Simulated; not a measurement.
# F23As4Hg4, r2SCAN: a self-consistent calculation at fixed positions

Program: an electronic-structure code (development build), plane waves with its own PAW datasets. The cell is a crystal's, with a point defect. It was generated, and needn't be a real material.

## Input

Lengths are in Å, energies in eV and positions fractional. Keys for the starting density, mixing and convergence are left out.

```yaml
crystal:
  lattice:
    - [7.986057, 4.917918, -0.03083]
    - [0.245629, 6.098775, 4.758204]
    - [5.19129, -3.081692, 5.063335]
  atoms:
    - { symbol: F, position: [0.23749, 0.295723, 0.445877] }
    - { symbol: F, position: [0.21768, 0.81815, 0.947642] }
    - { symbol: F, position: [0.737596, 0.034558, 0.728014] }
    - { symbol: F, position: [0.728391, 0.550024, 0.202005] }
    - { symbol: F, position: [0.062303, 0.054344, 0.738021] }
    - { symbol: F, position: [0.051735, 0.562947, 0.250438] }
    - { symbol: F, position: [0.563286, 0.310422, 0.478899] }
    - { symbol: F, position: [0.427805, 0.061229, 0.710875] }
    - { symbol: F, position: [0.400228, 0.579455, 0.238558] }
    - { symbol: F, position: [0.901923, 0.332366, 0.470833] }
    - { symbol: F, position: [0.909054, 0.796671, 0.995225] }
    - { symbol: F, position: [0.285841, 0.436495, 0.784505] }
    - { symbol: F, position: [0.291843, 0.939579, 0.276262] }
    - { symbol: F, position: [0.772665, 0.179194, 0.036409] }
    - { symbol: F, position: [0.772589, 0.665599, 0.538688] }
    - { symbol: F, position: [0.441444, 0.191093, 0.024066] }
    - { symbol: F, position: [0.425044, 0.704805, 0.50244] }
    - { symbol: F, position: [0.935875, 0.465579, 0.763791] }
    - { symbol: F, position: [0.930533, 0.947876, 0.246264] }
    - { symbol: F, position: [0.096638, 0.183974, 0.012842] }
    - { symbol: F, position: [0.08397, 0.684698, 0.527752] }
    - { symbol: F, position: [0.578655, 0.424257, 0.768084] }
    - { symbol: F, position: [0.569395, 0.942893, 0.277554] }
    - { symbol: As, position: [0.001165, 0.992774, 0.017803] }
    - { symbol: As, position: [0.000489, 0.489838, 0.511185] }
    - { symbol: As, position: [0.489812, 0.269256, 0.726639] }
    - { symbol: As, position: [0.515542, 0.748987, 0.238098] }
    - { symbol: Hg, position: [0.989962, 0.990899, 0.490846] }
    - { symbol: Hg, position: [0.98362, 0.502281, 0.039723] }
    - { symbol: Hg, position: [0.504319, 0.230534, 0.268772] }
    - { symbol: Hg, position: [0.516012, 0.736661, 0.741285] }
kpoints:
  mp_grid: { grid: [3, 3, 3], shift: [0.5, 0.0, 0.5] }
magnetization:
  spin_polarized: false
scf:
  occupations: { method: gaussian, width: 0.0492 }
  lower_state_search: "off"
hamiltonian:
  pseudopotentials: { kind: paw }
  xc: r2scan
basis:
  ecutwfc: 500
```

## Result

- Free energy: -93379.8014 eV per cell, -3012.2517 eV per atom (its zero depends on the PAW datasets)
- Energy extrapolated to zero smearing: -93379.7949 eV per cell
- Valence electrons: 301
- k-points at the start of the run: 14
- Spin: not polarised

Electrons near each atom are the smooth valence density's integral over a sphere (radii in Å: F 0.96, As 1.40, Hg 1.40). The spheres may overlap, only waves up to 11 Å⁻¹ are summed, and the values aren't ionic charges.

| Atom | Electrons |
|---|---|
| F 1 | 6.68 |
| F 2 | 6.72 |
| F 3 | 6.62 |
| F 4 | 6.77 |
| F 5 | 6.63 |
| F 6 | 6.71 |
| F 7 | 6.74 |
| F 8 | 6.68 |
| F 9 | 6.67 |
| F 10 | 6.69 |
| F 11 | 6.69 |
| F 12 | 6.78 |
| F 13 | 6.71 |
| F 14 | 6.66 |
| F 15 | 6.72 |
| F 16 | 6.63 |
| F 17 | 6.67 |
| F 18 | 6.70 |
| F 19 | 6.78 |
| F 20 | 6.67 |
| F 21 | 6.69 |
| F 22 | 6.73 |
| F 23 | 6.79 |
| As 24 | 14.89 |
| As 25 | 14.52 |
| As 26 | 15.03 |
| As 27 | 14.57 |
| Hg 28 | 18.27 |
| Hg 29 | 18.47 |
| Hg 30 | 18.45 |
| Hg 31 | 18.26 |

Long-wave Fourier components of the smooth valence density, as the integral over the cell of the density times exp(-iG·r), in electrons:

| h k l | d, Å | Re | Im |
|---|---|---|---|
| 1 0 0 | 7.919 | 4.47 | 3.23 |
| 0 0 1 | 7.358 | -11.0 | -8.31 |
| 0 1 0 | 6.946 | -3.01 | -3.33 |
| 1 1 0 | 6.896 | -0.57 | 5.71 |
| 1 0 1 | 6.646 | 12.1 | -3.92 |
| 1 1 1 | 5.781 | 2.86 | 5.98 |
| 0 1 -1 | 5.199 | 1.81 | 2.05 |
| 0 1 1 | 4.915 | 17.5 | -5.36 |
| 1 0 -1 | 4.653 | 10.0 | 2.94 |
| 1 1 -1 | 4.514 | -0.92 | -4.83 |
| 2 1 1 | 4.457 | -3.53 | -5.36 |
| 1 -1 0 | 4.372 | 1.02 | -12.1 |
| 2 1 0 | 4.335 | -1.69 | -3.92 |
| 1 -1 1 | 4.195 | -6.00 | 4.93 |

This state isn't known to be the ground state.
